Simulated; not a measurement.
# Nb2O8Tb2, r2SCAN: a self-consistent calculation at fixed positions

Program: an electronic-structure code (development build), plane waves with its own PAW datasets. The cell is strained, with displaced atoms. It was generated, and needn't be a real material.

## Input

Lengths are in Å, energies in eV and positions fractional. Keys for the starting density, mixing and convergence are left out.

```yaml
crystal:
  lattice:
    - [3.70164, 5.380328, 0.089642]
    - [3.917585, -5.518802, -0.0646]
    - [3.585419, -0.118999, -3.89216]
  atoms:
    - { symbol: Nb, position: [0.110708, 0.898444, 0.729829] }
    - { symbol: Nb, position: [0.919241, 0.103809, 0.256687] }
    - { symbol: O, position: [0.808838, 0.725601, 0.194315] }
    - { symbol: O, position: [0.285619, 0.221027, 0.263664] }
    - { symbol: O, position: [0.196897, 0.270939, 0.812987] }
    - { symbol: O, position: [0.713516, 0.798642, 0.704275] }
    - { symbol: O, position: [0.037217, 0.630437, 0.688168] }
    - { symbol: O, position: [0.388671, 0.964091, 0.833593] }
    - { symbol: O, position: [0.945467, 0.373935, 0.337976] }
    - { symbol: O, position: [0.625036, 0.049481, 0.160109] }
    - { symbol: Tb, position: [0.646321, 0.368327, 0.737689] }
    - { symbol: Tb, position: [0.376331, 0.629002, 0.255684] }
kpoints:
  mp_grid: { grid: [4, 4, 5], shift: [0.0, 0.5, 0.5] }
magnetization:
  spin_polarized: false
scf:
  occupations: { method: cold, width: 0.1229 }
hamiltonian:
  pseudopotentials: { kind: paw }
  xc: r2scan
basis:
  ecutwfc: 500
```

## Result

- Free energy: -33595.8078 eV per cell, -2799.6507 eV per atom (its zero depends on the PAW datasets)
- Energy extrapolated to zero smearing: -33595.8078 eV per cell
- Valence electrons: 112
- k-points at the start of the run: 40
- Spin: not polarised

Electrons near each atom are the smooth valence density's integral over a sphere (radii in Å: Nb 1.40, O 0.95, Tb 1.40). The spheres may overlap, only waves up to 11 Å⁻¹ are summed, and the values aren't ionic charges.

| Atom | Electrons |
|---|---|
| Nb 1 | 11.73 |
| Nb 2 | 11.85 |
| O 3 | 5.73 |
| O 4 | 5.75 |
| O 5 | 5.80 |
| O 6 | 5.79 |
| O 7 | 5.76 |
| O 8 | 5.68 |
| O 9 | 5.69 |
| O 10 | 5.67 |
| Tb 11 | 16.73 |
| Tb 12 | 16.61 |

Long-wave Fourier components of the smooth valence density, as its integral over the cell times exp(-iG·r), in electrons:

| h k l | d, Å | Re | Im |
|---|---|---|---|
| 1 -1 0 | 5.445 | 3.34 | -0.62 |
| 0 1 0 | 5.013 | -1.17 | -0.86 |
| 1 0 0 | 4.976 | -0.48 | 0.85 |
| 0 1 1 | 4.845 | 8.46 | -0.02 |
| 1 0 1 | 4.671 | -10.7 | -0.94 |
| 0 0 1 | 3.903 | -0.33 | 0.10 |
| 1 1 1 | 3.800 | -4.14 | 0.30 |
| 1 -1 -1 | 3.215 | -36.0 | 4.05 |
| 0 2 1 | 3.176 | -37.5 | -2.18 |
| 1 -1 1 | 3.131 | 36.7 | -2.93 |
| 1 -2 0 | 3.062 | 7.87 | -0.47 |
| 2 0 1 | 3.060 | 37.1 | -3.68 |
| 1 -2 -1 | 3.059 | -1.57 | 0.83 |
| 2 -1 0 | 3.037 | 10.4 | -4.09 |

This state isn't known to be the ground state.
